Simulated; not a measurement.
# PbF6Co, r2SCAN: a self-consistent calculation at fixed positions

Program: an electronic-structure code (development build), plane waves with its own PAW datasets. The cell is a known structure type with other elements put in, then strained and with its atoms displaced. It was generated, and needn't be a real material.

## Input

Lengths are in Å, energies in eV and positions fractional. Keys for the starting density, mixing and convergence are left out.

```yaml
crystal:
  lattice:
    - [2.458242, 4.257204, -0.108354]
    - [-2.641302, 4.362893, -0.016586]
    - [-0.022059, -2.938667, 4.770123]
  atoms:
    - { symbol: Pb, position: [0.521736, 0.521024, 0.507075] }
    - { symbol: F, position: [0.247055, 0.623635, 0.816847] }
    - { symbol: F, position: [0.898024, 0.248153, 0.790214] }
    - { symbol: F, position: [0.607661, 0.927769, 0.744018] }
    - { symbol: F, position: [0.768862, 0.410881, 0.242391] }
    - { symbol: F, position: [0.107049, 0.784768, 0.252986] }
    - { symbol: F, position: [0.38989, 0.095739, 0.276511] }
    - { symbol: Co, position: [0.994196, 0.004304, 0.97235] }
kpoints:
  mp_grid: { grid: [5, 4, 4], shift: [0.5, 0.5, 0.0] }
magnetization:
  spin_polarized: false
scf:
  occupations: { method: fermi_dirac }
  lower_state_search: "off"
hamiltonian:
  pseudopotentials: { kind: paw }
  xc: r2scan
basis:
  ecutwfc: 500
```

## Result

- Free energy: -21909.0780 eV per cell, -2738.6348 eV per atom (its zero depends on the PAW datasets)
- Energy extrapolated to zero smearing: -21909.0256 eV per cell
- Valence electrons: 73
- k-points at the start of the run: 40
- Spin: not polarised

Electrons near each atom are the smooth valence density's integral over a sphere (radii in Å: Pb 1.40, F 0.96, Co 1.39). The spheres may overlap, only waves up to 11 Å⁻¹ are summed, and the values aren't ionic charges.

| Atom | Electrons |
|---|---|
| Pb 1 | 12.10 |
| F 2 | 6.71 |
| F 3 | 6.82 |
| F 4 | 6.79 |
| F 5 | 6.72 |
| F 6 | 6.73 |
| F 7 | 6.70 |
| Co 8 | 17.74 |

Long-wave Fourier components of the smooth valence density, as its integral over the cell times exp(-iG·r), in electrons:

| h k l | d, Å | Re | Im |
|---|---|---|---|
| 0 0 1 | 4.725 | 7.16 | 2.20 |
| 0 1 0 | 4.282 | 6.94 | 1.02 |
| 1 1 -1 | 4.154 | 11.5 | -0.03 |
| 1 0 0 | 4.067 | 5.63 | 1.47 |
| 1 0 -1 | 3.756 | 27.6 | -2.61 |
| 0 1 -1 | 3.752 | 20.4 | -3.45 |
| 1 1 0 | 3.633 | 24.8 | -3.43 |
| 0 1 1 | 2.799 | 14.8 | 1.34 |
| 1 1 -2 | 2.776 | 17.6 | -6.19 |
| 1 0 1 | 2.677 | 16.9 | 0.02 |
| 1 2 -1 | 2.548 | 1.02 | -2.98 |
| 1 -1 0 | 2.547 | 2.43 | -0.42 |
| 2 1 -1 | 2.456 | 5.77 | -3.51 |
| 1 0 -2 | 2.419 | 0.07 | -5.43 |

This state isn't known to be the ground state.
